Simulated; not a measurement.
# Be3Si6, PBE: a self-consistent calculation at fixed positions

Program: an electronic-structure code (development build), plane waves with its own PAW datasets. The cell is a known structure type with other elements put in, then strained and with its atoms displaced. It was generated, and needn't be a real material.

## Input

Lengths are in Å, energies in eV and positions fractional. Keys for the starting density, mixing and convergence are left out.

```yaml
crystal:
  lattice:
    - [4.513666, -0.057173, -0.02526]
    - [-2.306347, 3.896512, 0.066876]
    - [-0.034691, 0.086024, 6.258737]
  atoms:
    - { symbol: Be, position: [0.499357, 0.004593, 0.001375] }
    - { symbol: Be, position: [0.510501, 0.52814, 0.669099] }
    - { symbol: Be, position: [0.004214, 0.508511, 0.329159] }
    - { symbol: Si, position: [0.161642, 0.315494, 0.010538] }
    - { symbol: Si, position: [0.843576, 0.156574, 0.680748] }
    - { symbol: Si, position: [0.703778, 0.85684, 0.328661] }
    - { symbol: Si, position: [0.851947, 0.703083, 0.006216] }
    - { symbol: Si, position: [0.18217, 0.837596, 0.668051] }
    - { symbol: Si, position: [0.326457, 0.156354, 0.325753] }
kpoints:
  mp_grid: { grid: [5, 5, 3], shift: [0.5, 0.5, 0.5] }
magnetization:
  spin_polarized: false
scf:
  occupations: { method: fermi_dirac }
  lower_state_search: "off"
hamiltonian:
  pseudopotentials: { kind: paw }
  xc: pbe
basis:
  ecutwfc: 420
```

## Result

- Free energy: -4088.6324 eV per cell, -454.2925 eV per atom (its zero depends on the PAW datasets)
- Energy extrapolated to zero smearing: -4088.5889 eV per cell
- Valence electrons: 30
- k-points at the start of the run: 38
- Spin: not polarised

Electrons near each atom are the smooth valence density's integral over a sphere (radii in Å: Be 1.31, Si 1.40). The spheres may overlap, only waves up to 11 Å⁻¹ are summed, and the values aren't ionic charges.

| Atom | Electrons |
|---|---|
| Be 1 | 2.05 |
| Be 2 | 1.96 |
| Be 3 | 1.98 |
| Si 4 | 3.75 |
| Si 5 | 3.62 |
| Si 6 | 3.68 |
| Si 7 | 3.72 |
| Si 8 | 3.61 |
| Si 9 | 3.71 |

Long-wave Fourier components of the smooth valence density, as its integral over the cell times exp(-iG·r), in electrons:

| h k l | d, Å | Re | Im |
|---|---|---|---|
| 0 0 1 | 6.257 | 0.51 | -0.31 |
| 1 -1 0 | 3.941 | 1.48 | 0.16 |
| 0 1 0 | 3.866 | 2.04 | 0.22 |
| 1 0 0 | 3.855 | 1.59 | -0.07 |
| 1 -1 -1 | 3.370 | 1.18 | 1.37 |
| 0 1 1 | 3.330 | -1.19 | -0.20 |
| 1 -1 1 | 3.300 | 0.50 | -1.28 |
| 1 0 1 | 3.289 | 0.77 | 0.75 |
| 1 0 -1 | 3.275 | 0.69 | -0.78 |
| 0 1 -1 | 3.249 | -0.80 | -0.07 |
| 0 0 2 | 3.128 | -0.42 | -0.25 |
| 1 -1 -2 | 2.478 | 0.20 | -0.37 |
| 0 1 2 | 2.465 | -0.32 | 0.16 |
| 1 0 2 | 2.435 | 0.07 | -0.32 |

This state isn't known to be the ground state.
